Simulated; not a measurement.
# O3LaCo, PBE with spin-orbit coupling: a self-consistent calculation at fixed positions

Program: an electronic-structure code (development build), plane waves with its own PAW datasets. The cell is a known structure type with other elements put in, at an estimated volume. It was generated, and needn't be a real material.

## Input

Lengths are in Å, energies in eV and positions fractional. Keys for the starting density, mixing and convergence are left out.

```yaml
crystal:
  lattice:
    - [3.870794, 0.0, 0.0]
    - [0.0, 3.870794, 0.0]
    - [0.0, 0.0, 3.870794]
  atoms:
    - { symbol: O, position: [0.5, 0.5, 0.0] }
    - { symbol: O, position: [0.0, 0.5, 0.5] }
    - { symbol: O, position: [0.5, 0.0, 0.5] }
    - { symbol: La, position: [0.0, 0.0, 0.0] }
    - { symbol: Co, position: [0.5, 0.5, 0.5], spin: 3, spin_axis: [-0.48119, 0.50101, -0.71934] }
kpoints:
  mp_grid: { grid: [5, 5, 5], shift: [0.0, 0.0, 0.0] }
magnetization:
  noncollinear: true
  spin_orbit: true
scf:
  occupations: { method: gaussian, width: 0.0109 }
hamiltonian:
  pseudopotentials: { kind: paw_fr }
  xc: pbe
basis:
  ecutwfc: 420
```

## Result

- Free energy: -13087.5927 eV per cell, -2617.5185 eV per atom (its zero depends on the PAW datasets)
- Energy extrapolated to zero smearing: -13087.5926 eV per cell
- Valence electrons: 46
- k-points at the start of the run: 63
- Spin: spinor wavefunctions
- Total spin moment of the cell: about (-0.5, 0.6, -0.8) μB

Electrons near each atom are the smooth valence density's integral over a sphere (radii in Å: O 0.95, La 1.40, Co 1.39). The spheres may overlap, only waves up to 11 Å⁻¹ are summed, and the values aren't ionic charges. The spin moments are the program's own, under a smooth weight round each atom that overlaps its neighbours', so an atom can show some of a neighbour's spin and they needn't add up to the total.

| Atom | Electrons | Spin moment (x, y, z), μB |
|---|---|---|
| O 1 | 5.68 | -0.04, 0.05, -0.07 |
| O 2 | 5.68 | -0.04, 0.05, -0.07 |
| O 3 | 5.68 | -0.04, 0.05, -0.07 |
| La 4 | 8.03 | 0.00, 0.00, 0.00 |
| Co 5 | 17.63 | -0.50, 0.52, -0.74 |

Long-wave Fourier components of the smooth valence density, as its integral over the cell times exp(-iG·r), in electrons:

| h k l | d, Å | Re | Im |
|---|---|---|---|
| 0 0 1 | 3.871 | -13.2 | 0.00 |
| 0 1 0 | 3.871 | -13.2 | 0.00 |
| 1 0 0 | 3.871 | -13.2 | 0.00 |
| 0 1 1 | 2.737 | 11.0 | 0.00 |
| 0 1 -1 | 2.737 | 11.0 | 0.00 |
| 1 0 1 | 2.737 | 11.0 | 0.00 |
| 1 0 -1 | 2.737 | 11.0 | 0.00 |
| 1 1 0 | 2.737 | 11.0 | 0.00 |
| 1 -1 0 | 2.737 | 11.0 | 0.00 |
| 1 1 1 | 2.235 | 2.09 | 0.00 |
| 1 1 -1 | 2.235 | 2.09 | 0.00 |
| 1 -1 1 | 2.235 | 2.09 | 0.00 |
| 1 -1 -1 | 2.235 | 2.09 | 0.00 |
| 0 0 2 | 1.935 | 19.1 | 0.00 |

This state isn't known to be the ground state.
